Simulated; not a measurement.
# Nd4Os3F8, PBE: a self-consistent calculation at fixed positions

Program: an electronic-structure code (development build), plane waves with its own PAW datasets. The cell is a known structure type with other elements put in, then strained and with its atoms displaced. It was generated, and needn't be a real material.

## Input

Lengths are in Å, energies in eV and positions fractional. Keys for the starting density, mixing and convergence are left out.

```yaml
crystal:
  lattice:
    - [-0.000207, 4.012697, -0.000517]
    - [4.011738, -0.000207, 0.000279]
    - [2.004864, 2.007915, -12.960251]
  atoms:
    - { symbol: Nd, position: [0.435969, 0.448562, 0.126542] }
    - { symbol: Nd, position: [0.549311, 0.538667, 0.865342] }
    - { symbol: Nd, position: [0.277112, 0.33599, 0.393731] }
    - { symbol: Nd, position: [0.708699, 0.712676, 0.601537] }
    - { symbol: Os, position: [0.042381, 0.032689, 0.98565] }
    - { symbol: Os, position: [0.127333, 0.129251, 0.754288] }
    - { symbol: Os, position: [0.866972, 0.835469, 0.246504] }
    - { symbol: F, position: [0.526871, 0.006672, 0.972563] }
    - { symbol: F, position: [0.991474, 0.493905, 0.002258] }
    - { symbol: F, position: [0.636829, 0.09688, 0.73831] }
    - { symbol: F, position: [0.087768, 0.682104, 0.735871] }
    - { symbol: F, position: [0.3593, 0.860907, 0.256498] }
    - { symbol: F, position: [0.879962, 0.385666, 0.263607] }
    - { symbol: F, position: [0.786057, 0.252678, 0.488915] }
    - { symbol: F, position: [0.265658, 0.74722, 0.507842] }
kpoints:
  mp_grid: { grid: [5, 5, 2], shift: [0.0, 0.0, 0.5] }
magnetization:
  spin_polarized: false
scf:
  occupations: { method: fermi_dirac }
  lower_state_search: "off"
hamiltonian:
  pseudopotentials: { kind: paw }
  xc: pbe
basis:
  ecutwfc: 420
```

## Result

- Free energy: -69931.6081 eV per cell, -4662.1072 eV per atom (its zero depends on the PAW datasets)
- Energy extrapolated to zero smearing: -69930.4173 eV per cell
- Valence electrons: 160
- k-points at the start of the run: 25
- Spin: not polarised

Electrons near each atom are the smooth valence density's integral over a sphere (radii in Å: Nd 1.40, Os 1.40, F 0.96). The spheres may overlap, only waves up to 11 Å⁻¹ are summed, and the values aren't ionic charges.

| Atom | Electrons |
|---|---|
| Nd 1 | 11.69 |
| Nd 2 | 11.78 |
| Nd 3 | 11.69 |
| Nd 4 | 11.64 |
| Os 5 | 15.30 |
| Os 6 | 15.34 |
| Os 7 | 15.49 |
| F 8 | 6.85 |
| F 9 | 6.84 |
| F 10 | 6.83 |
| F 11 | 6.86 |
| F 12 | 6.83 |
| F 13 | 6.91 |
| F 14 | 6.77 |
| F 15 | 6.75 |

Long-wave Fourier components of the smooth valence density, as its integral over the cell times exp(-iG·r), in electrons:

| h k l | d, Å | Re | Im |
|---|---|---|---|
| 0 0 1 | 12.960 | 11.1 | 2.47 |
| 0 0 2 | 6.480 | -9.94 | 4.58 |
| 0 0 3 | 4.320 | 6.76 | 4.89 |
| 1 0 1 | 3.966 | 3.15 | -2.74 |
| 1 0 0 | 3.965 | 9.33 | -1.67 |
| 0 1 0 | 3.965 | 3.23 | 1.70 |
| 0 1 1 | 3.965 | 8.78 | 3.86 |
| 1 0 2 | 3.640 | 4.17 | -2.00 |
| 1 0 -1 | 3.639 | 1.14 | -2.12 |
| 0 1 -1 | 3.639 | 2.05 | -12.1 |
| 0 1 2 | 3.638 | 8.02 | -5.13 |
| 0 0 4 | 3.240 | 42.9 | 5.40 |
| 1 0 3 | 3.174 | -7.53 | -2.50 |
| 0 1 -2 | 3.173 | -16.5 | -6.69 |

This state isn't known to be the ground state.
